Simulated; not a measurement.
# Ir4As12, BLYP: a self-consistent calculation at fixed positions

Program: an electronic-structure code (development build), plane waves with its own PAW datasets. The cell is a slab in vacuum. It was generated, and needn't be a real material.

## Input

Lengths are in Å, energies in eV and positions fractional. Keys for the starting density, mixing and convergence are left out.

```yaml
crystal:
  lattice:
    - [7.376752, 0.0, 0.0]
    - [-2.656787, 6.811543, 0.0]
    - [0.0, 0.0, 22.12422556]
  atoms:
    - { symbol: Ir, position: [0.248617, 0.323747, 0.52339914] }
    - { symbol: Ir, position: [0.953439, 0.54789, 0.38854154] }
    - { symbol: Ir, position: [0.739496, 0.82317, 0.51300322] }
    - { symbol: Ir, position: [0.469462, 0.028397, 0.38419424] }
    - { symbol: As, position: [0.857094, 0.162158, 0.52185333] }
    - { symbol: As, position: [0.719157, 0.299329, 0.59543635] }
    - { symbol: As, position: [0.595324, 0.455107, 0.52545557] }
    - { symbol: As, position: [0.713721, 0.277881, 0.44835309] }
    - { symbol: As, position: [0.279026, 0.033161, 0.47371969] }
    - { symbol: As, position: [0.45127, 0.86754, 0.55318267] }
    - { symbol: As, position: [0.193734, 0.611259, 0.54884001] }
    - { symbol: As, position: [0.02687, 0.74807, 0.48318487] }
    - { symbol: As, position: [0.244905, 0.450528, 0.42133004] }
    - { symbol: As, position: [0.537156, 0.751592, 0.4292293] }
    - { symbol: As, position: [0.218392, 0.161059, 0.61517676] }
    - { symbol: As, position: [0.903714, 0.865376, 0.61580576] }
kpoints:
  mp_grid: { grid: [3, 3, 1], shift: [0.0, 0.0, 0.0] }
magnetization:
  spin_polarized: false
scf:
  occupations: { method: fermi_dirac }
  lower_state_search: "off"
hamiltonian:
  pseudopotentials: { kind: paw }
  xc: blyp
efield:
  axis: 3
  dipole_correction: true
basis:
  ecutwfc: 420
```

## Result

- Free energy: -106236.4384 eV per cell, -6639.7774 eV per atom (its zero depends on the PAW datasets)
- Energy extrapolated to zero smearing: -106236.2843 eV per cell
- Valence electrons: 248
- k-points at the start of the run: 5
- Spin: not polarised

Electrons near each atom are the smooth valence density's integral over a sphere (radii in Å: Ir 1.40, As 1.40). The spheres may overlap, only waves up to 11 Å⁻¹ are summed, and the values aren't ionic charges.

| Atom | Electrons |
|---|---|
| Ir 1 | 16.41 |
| Ir 2 | 15.77 |
| Ir 3 | 16.43 |
| Ir 4 | 15.84 |
| As 5 | 14.57 |
| As 6 | 14.10 |
| As 7 | 14.45 |
| As 8 | 14.36 |
| As 9 | 14.37 |
| As 10 | 14.39 |
| As 11 | 14.57 |
| As 12 | 14.47 |
| As 13 | 14.06 |
| As 14 | 14.26 |
| As 15 | 14.02 |
| As 16 | 13.87 |

Long-wave Fourier components of the smooth valence density, as its integral over the cell times exp(-iG·r), in electrons:

| h k l | d, Å | Re | Im |
|---|---|---|---|
| 0 0 1 | 22.124 | -221 | 1.54 |
| 0 0 2 | 11.062 | 152 | -3.35 |
| 0 0 3 | 7.375 | -71.6 | 5.57 |
| 1 0 0 | 6.872 | -5.89 | -2.24 |
| 0 1 0 | 6.811 | 3.27 | -2.22 |
| 1 0 1 | 6.563 | 3.87 | 12.1 |
| 1 0 -1 | 6.563 | 9.42 | -8.31 |
| 0 1 1 | 6.510 | 5.81 | 11.7 |
| 0 1 -1 | 6.510 | -8.06 | -9.97 |
| 1 -1 0 | 6.063 | -13.1 | -4.01 |
| 1 -1 1 | 5.848 | 11.0 | 25.2 |
| 1 -1 -1 | 5.848 | 9.51 | -23.8 |
| 1 0 2 | 5.838 | -3.30 | -15.5 |
| 1 0 -2 | 5.838 | -12.4 | 13.5 |

This state isn't known to be the ground state.
